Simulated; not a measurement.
# Hf4Zn8, a composed functional: a self-consistent calculation at fixed positions

Program: an electronic-structure code (development build), plane waves with its own PAW datasets. The cell is a known structure type with other elements put in, at an estimated volume. It was generated, and needn't be a real material.

## Input

Lengths are in Å, energies in eV and positions fractional. Keys for the starting density, mixing and convergence are left out.

```yaml
crystal:
  lattice:
    - [5.100404, 0.0, 0.0]
    - [-2.550202, 4.417082, 0.0]
    - [0.0, 0.0, 8.386309]
  atoms:
    - { symbol: Hf, position: [0.3333, 0.6667, 0.063] }
    - { symbol: Hf, position: [0.6666, 0.3333, 0.563] }
    - { symbol: Hf, position: [0.3333, 0.6667, 0.437] }
    - { symbol: Hf, position: [0.6667, 0.3334, 0.937] }
    - { symbol: Zn, position: [0.833, 0.666, 0.25] }
    - { symbol: Zn, position: [0.167, 0.833, 0.75] }
    - { symbol: Zn, position: [0.334, 0.167, 0.25] }
    - { symbol: Zn, position: [0.167, 0.334, 0.75] }
    - { symbol: Zn, position: [0.833, 0.167, 0.25] }
    - { symbol: Zn, position: [0.666, 0.833, 0.75] }
    - { symbol: Zn, position: [0.0, 0.0, 0.0] }
    - { symbol: Zn, position: [0.0, 0.0, 0.5] }
kpoints:
  mp_grid: { grid: [4, 4, 2], shift: [0.0, 0.0, 0.0] }
magnetization:
  spin_polarized: false
scf:
  occupations: { method: fermi_dirac }
  lower_state_search: "off"
hamiltonian:
  pseudopotentials: { kind: paw }
  xc: { exchange: rpw86, correlation: lyp }
basis:
  ecutwfc: 420
```

## Result

- Free energy: -89912.9209 eV per cell, -7492.7434 eV per atom (its zero depends on the PAW datasets)
- Energy extrapolated to zero smearing: -89912.7157 eV per cell
- Valence electrons: 200
- k-points at the start of the run: 14
- Spin: not polarised

Electrons near each atom are the smooth valence density's integral over a sphere (radii in Å: Hf 1.40, Zn 1.40). The spheres may overlap, only waves up to 11 Å⁻¹ are summed, and the values aren't ionic charges.

| Atom | Electrons |
|---|---|
| Hf 1 | 24.00 |
| Hf 2 | 24.00 |
| Hf 3 | 24.00 |
| Hf 4 | 24.00 |
| Zn 5 | 11.68 |
| Zn 6 | 11.68 |
| Zn 7 | 11.68 |
| Zn 8 | 11.68 |
| Zn 9 | 11.68 |
| Zn 10 | 11.68 |
| Zn 11 | 11.70 |
| Zn 12 | 11.70 |

Long-wave Fourier components of the smooth valence density, as its integral over the cell times exp(-iG·r), in electrons:

| h k l | d, Å | Re | Im |
|---|---|---|---|
| 0 1 0 | 4.417 | -12.4 | 0.01 |
| 1 0 0 | 4.417 | -12.4 | -0.01 |
| 1 -1 0 | 4.417 | -12.5 | -0.01 |
| 0 0 2 | 4.193 | 18.9 | 0.00 |
| 0 1 1 | 3.908 | 10.2 | 0.00 |
| 0 1 -1 | 3.908 | -10.2 | 0.01 |
| 1 0 1 | 3.908 | -10.2 | 0.00 |
| 1 0 -1 | 3.908 | 10.2 | 0.01 |
| 1 -1 1 | 3.908 | 10.2 | 0.01 |
| 1 -1 -1 | 3.908 | -10.2 | -0.01 |
| 0 1 2 | 3.041 | -15.9 | 0.00 |
| 0 1 -2 | 3.041 | -15.9 | 0.01 |
| 1 0 2 | 3.041 | -15.9 | 0.00 |
| 1 0 -2 | 3.041 | -15.9 | -0.01 |

This state isn't known to be the ground state.
